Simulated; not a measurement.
# La2O3, PBE: a self-consistent calculation at fixed positions

Program: an electronic-structure code (development build), plane waves with its own PAW datasets. The cell is strained, with displaced atoms. It was generated, and needn't be a real material.

## Input

Lengths are in Å, energies in eV and positions fractional. Keys for the starting density, mixing and convergence are left out.

```yaml
crystal:
  lattice:
    - [3.824268, 0.015283, -0.036955]
    - [-1.898898, 3.366659, 0.055399]
    - [-0.057549, 0.066391, 6.11321]
  atoms:
    - { symbol: La, position: [0.339332, 0.65071, 0.247049] }
    - { symbol: La, position: [0.651414, 0.322102, 0.748193] }
    - { symbol: O, position: [0.22153, 0.224684, 0.003073] }
    - { symbol: O, position: [0.770916, 0.003853, 0.004357] }
    - { symbol: O, position: [0.00131, 0.774517, 0.99462] }
kpoints:
  mp_grid: { grid: [5, 5, 3], shift: [0.0, 0.0, 0.0] }
magnetization:
  spin_polarized: false
scf:
  occupations: { method: fermi_dirac }
  lower_state_search: "off"
hamiltonian:
  pseudopotentials: { kind: paw }
  xc: pbe
basis:
  ecutwfc: 420
```

## Result

- Free energy: -14193.2890 eV per cell, -2838.6578 eV per atom (its zero depends on the PAW datasets)
- Energy extrapolated to zero smearing: -14193.2220 eV per cell
- Valence electrons: 40
- k-points at the start of the run: 38
- Spin: not polarised

Electrons near each atom are the smooth valence density's integral over a sphere (radii in Å: La 1.40, O 0.95). The spheres may overlap, only waves up to 11 Å⁻¹ are summed, and the values aren't ionic charges.

| Atom | Electrons |
|---|---|
| La 1 | 8.68 |
| La 2 | 8.62 |
| O 3 | 5.98 |
| O 4 | 5.98 |
| O 5 | 5.93 |

Long-wave Fourier components of the smooth valence density, as its integral over the cell times exp(-iG·r), in electrons:

| h k l | d, Å | Re | Im |
|---|---|---|---|
| 0 0 1 | 6.111 | 16.7 | -0.07 |
| 0 1 0 | 3.374 | 1.03 | -0.50 |
| 1 0 0 | 3.338 | 0.61 | -0.17 |
| 1 -1 0 | 3.315 | 1.60 | 0.34 |
| 0 0 2 | 3.056 | 4.99 | -0.37 |
| 0 1 1 | 2.981 | 12.1 | 0.48 |
| 1 -1 -1 | 2.948 | -2.30 | 0.69 |
| 1 0 -1 | 2.937 | 11.9 | -0.03 |
| 0 1 -1 | 2.926 | -1.12 | -0.48 |
| 1 0 1 | 2.922 | -1.12 | -0.17 |
| 1 -1 1 | 2.881 | 12.2 | -0.26 |
| 0 1 2 | 2.290 | 6.41 | 0.01 |
| 1 -1 -2 | 2.278 | 5.69 | 0.04 |
| 1 0 -2 | 2.261 | 6.77 | -0.20 |

This state isn't known to be the ground state.
